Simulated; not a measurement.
# NaBr7Cs2, PBE: a self-consistent calculation at fixed positions

Program: an electronic-structure code (development build), plane waves with its own PAW datasets. The cell is a crystal's, with a point defect. It was generated, and needn't be a real material.

## Input

Lengths are in Å, energies in eV and positions fractional. Keys for the starting density, mixing and convergence are left out.

```yaml
crystal:
  lattice:
    - [0.019758, 5.771183, 5.745692]
    - [5.818153, -0.022847, 5.788297]
    - [5.788619, 5.784254, 0.006687]
  atoms:
    - { symbol: Na, position: [0.50502, 0.506416, 0.500374] }
    - { symbol: Br, position: [0.747611, 0.234368, 0.251203] }
    - { symbol: Br, position: [0.255394, 0.741015, 0.24211] }
    - { symbol: Br, position: [0.237318, 0.765241, 0.755327] }
    - { symbol: Br, position: [0.755215, 0.23795, 0.764559] }
    - { symbol: Br, position: [0.236896, 0.23569, 0.754032] }
    - { symbol: Br, position: [0.755733, 0.761235, 0.249877] }
    - { symbol: Br, position: [0.014103, 0.999183, 0.992792] }
    - { symbol: Cs, position: [0.238654, 0.243873, 0.263345] }
    - { symbol: Cs, position: [0.74026, 0.743751, 0.757109] }
kpoints:
  mp_grid: { grid: [3, 3, 3], shift: [0.5, 0.0, 0.5] }
magnetization:
  spin_polarized: false
scf:
  occupations: { method: fermi_dirac }
  lower_state_search: "off"
hamiltonian:
  pseudopotentials: { kind: paw }
  xc: pbe
basis:
  ecutwfc: 420
```

## Result

- Free energy: -32318.8023 eV per cell, -3231.8802 eV per atom (its zero depends on the PAW datasets)
- Energy extrapolated to zero smearing: -32318.6923 eV per cell
- Valence electrons: 76
- k-points at the start of the run: 14
- Spin: not polarised

Electrons near each atom are the smooth valence density's integral over a sphere (radii in Å: Na 1.40, Br 1.40, Cs 1.40). The spheres may overlap, only waves up to 11 Å⁻¹ are summed, and the values aren't ionic charges.

| Atom | Electrons |
|---|---|
| Na 1 | 8.22 |
| Br 2 | 5.97 |
| Br 3 | 5.98 |
| Br 4 | 5.99 |
| Br 5 | 5.99 |
| Br 6 | 5.97 |
| Br 7 | 5.98 |
| Br 8 | 5.79 |
| Cs 9 | 6.67 |
| Cs 10 | 6.67 |

Long-wave Fourier components of the smooth valence density, as its integral over the cell times exp(-iG·r), in electrons:

| h k l | d, Å | Re | Im |
|---|---|---|---|
| 0 1 0 | 6.713 | -0.28 | 0.41 |
| 1 1 1 | 6.678 | 0.86 | 0.50 |
| 0 0 1 | 6.668 | -1.64 | 0.19 |
| 1 0 0 | 6.647 | -1.39 | -0.11 |
| 0 1 1 | 5.793 | 11.7 | 0.94 |
| 1 0 1 | 5.789 | 11.6 | 0.51 |
| 1 1 0 | 5.763 | 11.8 | -1.81 |
| 1 2 1 | 4.103 | 12.4 | -0.06 |
| 1 -1 0 | 4.098 | 12.1 | 0.54 |
| 0 1 -1 | 4.097 | 12.1 | -0.24 |
| 1 1 2 | 4.092 | 12.1 | -0.68 |
| 2 1 1 | 4.072 | 12.1 | 0.18 |
| 1 0 -1 | 4.069 | 12.0 | -0.54 |
| 0 2 1 | 3.503 | -4.21 | 0.79 |

This state isn't known to be the ground state.
